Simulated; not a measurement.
# YSi2, a composed functional: a self-consistent calculation at fixed positions

Program: an electronic-structure code (development build), plane waves with its own PAW datasets. The cell is a known structure type with other elements put in, then strained and with its atoms displaced. It was generated, and needn't be a real material.

## Input

Lengths are in Å, energies in eV and positions fractional. Keys for the starting density, mixing and convergence are left out.

```yaml
crystal:
  lattice:
    - [4.030763, -0.024657, -0.000702]
    - [-2.036735, 3.513685, -0.009604]
    - [-0.000688, -0.011261, 3.97221]
  atoms:
    - { symbol: "Y", position: [0.996286, 0.037996, 0.007479] }
    - { symbol: Si, position: [0.324736, 0.650162, 0.479494] }
    - { symbol: Si, position: [0.697647, 0.386804, 0.482082] }
kpoints:
  mp_grid: { grid: [5, 5, 5], shift: [0.5, 0.0, 0.5] }
magnetization:
  spin_polarized: false
scf:
  occupations: { method: fermi_dirac }
  lower_state_search: "off"
hamiltonian:
  pseudopotentials: { kind: paw }
  xc:
    exchange: { pbe: { weight: 1.0, kappa: 0.829, mu: 0.1744 } }
    correlation: pbe
basis:
  ecutwfc: 420
```

## Result

- Free energy: -5079.1914 eV per cell, -1693.0638 eV per atom (its zero depends on the PAW datasets)
- Energy extrapolated to zero smearing: -5079.1656 eV per cell
- Valence electrons: 19
- k-points at the start of the run: 63
- Spin: not polarised

Electrons near each atom are the smooth valence density's integral over a sphere (radii in Å: Y 1.40, Si 1.40). The spheres may overlap, only waves up to 11 Å⁻¹ are summed, and the values aren't ionic charges.

| Atom | Electrons |
|---|---|
| Y 1 | 8.97 |
| Si 2 | 3.73 |
| Si 3 | 3.72 |

Long-wave Fourier components of the smooth valence density, as its integral over the cell times exp(-iG·r), in electrons:

| h k l | d, Å | Re | Im |
|---|---|---|---|
| 0 0 1 | 3.972 | 3.01 | -0.81 |
| 1 -1 0 | 3.512 | 4.69 | 1.57 |
| 0 1 0 | 3.501 | 3.83 | -1.22 |
| 1 0 0 | 3.475 | 4.96 | 0.23 |
| 1 -1 1 | 2.634 | 4.86 | 1.03 |
| 0 1 -1 | 2.634 | 5.26 | -1.06 |
| 1 -1 -1 | 2.628 | 4.69 | 1.30 |
| 1 0 -1 | 2.619 | 4.85 | 0.22 |
| 0 1 1 | 2.619 | 5.14 | -1.22 |
| 1 0 1 | 2.611 | 4.82 | -0.08 |
| 1 -2 0 | 2.031 | 2.65 | 1.40 |
| 2 -1 0 | 2.015 | 2.80 | 0.81 |
| 1 1 0 | 2.009 | 2.81 | -0.61 |
| 0 0 2 | 1.986 | 2.78 | -0.22 |

This state isn't known to be the ground state.
